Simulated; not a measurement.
# Y2O2Cl2, PBE: a self-consistent calculation at fixed positions

Program: an electronic-structure code (development build), plane waves with its own PAW datasets. The cell is a known structure type with other elements put in, at an estimated volume. It was generated, and needn't be a real material.

## Input

Lengths are in Å, energies in eV and positions fractional. Keys for the starting density, mixing and convergence are left out.

```yaml
crystal:
  lattice:
    - [3.954401, 0.0, 0.0]
    - [0.0, 3.954401, 0.0]
    - [0.0, 0.0, 7.020612]
  atoms:
    - { symbol: "Y", position: [0.0, 0.5, 0.164] }
    - { symbol: "Y", position: [0.5, 0.0, 0.836] }
    - { symbol: O, position: [0.0, 0.0, 0.0] }
    - { symbol: O, position: [0.5, 0.5, 0.0] }
    - { symbol: Cl, position: [0.0, 0.5, 0.635] }
    - { symbol: Cl, position: [0.5, 0.0, 0.365] }
kpoints:
  mp_grid: { grid: [5, 5, 3], shift: [0.5, 0.5, 0.0] }
magnetization:
  spin_polarized: false
scf:
  occupations: { method: fermi_dirac }
  lower_state_search: "off"
hamiltonian:
  pseudopotentials: { kind: paw }
  xc: pbe
basis:
  ecutwfc: 420
```

## Result

- Free energy: -11004.5860 eV per cell, -1834.0977 eV per atom (its zero depends on the PAW datasets)
- Energy extrapolated to zero smearing: -11004.5860 eV per cell
- Valence electrons: 48
- k-points at the start of the run: 12
- Spin: not polarised

Electrons near each atom are the smooth valence density's integral over a sphere (radii in Å: Y 1.40, O 0.95, Cl 1.28). The spheres may overlap, only waves up to 11 Å⁻¹ are summed, and the values aren't ionic charges.

| Atom | Electrons |
|---|---|
| Y 1 | 8.85 |
| Y 2 | 8.85 |
| O 3 | 5.72 |
| O 4 | 5.72 |
| Cl 5 | 6.23 |
| Cl 6 | 6.23 |

Long-wave Fourier components of the smooth valence density, as its integral over the cell times exp(-iG·r), in electrons:

| h k l | d, Å | Re | Im |
|---|---|---|---|
| 0 0 1 | 7.021 | 12.9 | 0.00 |
| 0 0 2 | 3.510 | 3.28 | 0.00 |
| 0 1 1 | 3.445 | 0.00 | 3.95 |
| 0 1 -1 | 3.445 | 0.00 | -3.95 |
| 1 0 1 | 3.445 | 0.00 | -3.95 |
| 1 0 -1 | 3.445 | 0.00 | 3.95 |
| 1 1 0 | 2.796 | -7.24 | 0.00 |
| 1 -1 0 | 2.796 | -7.24 | 0.00 |
| 0 1 2 | 2.625 | 0.00 | 13.6 |
| 0 1 -2 | 2.625 | 0.00 | -13.6 |
| 1 0 2 | 2.625 | 0.00 | -13.6 |
| 1 0 -2 | 2.625 | 0.00 | 13.6 |
| 1 1 1 | 2.598 | 7.35 | 0.00 |
| 1 1 -1 | 2.598 | 7.35 | 0.00 |

This state isn't known to be the ground state.
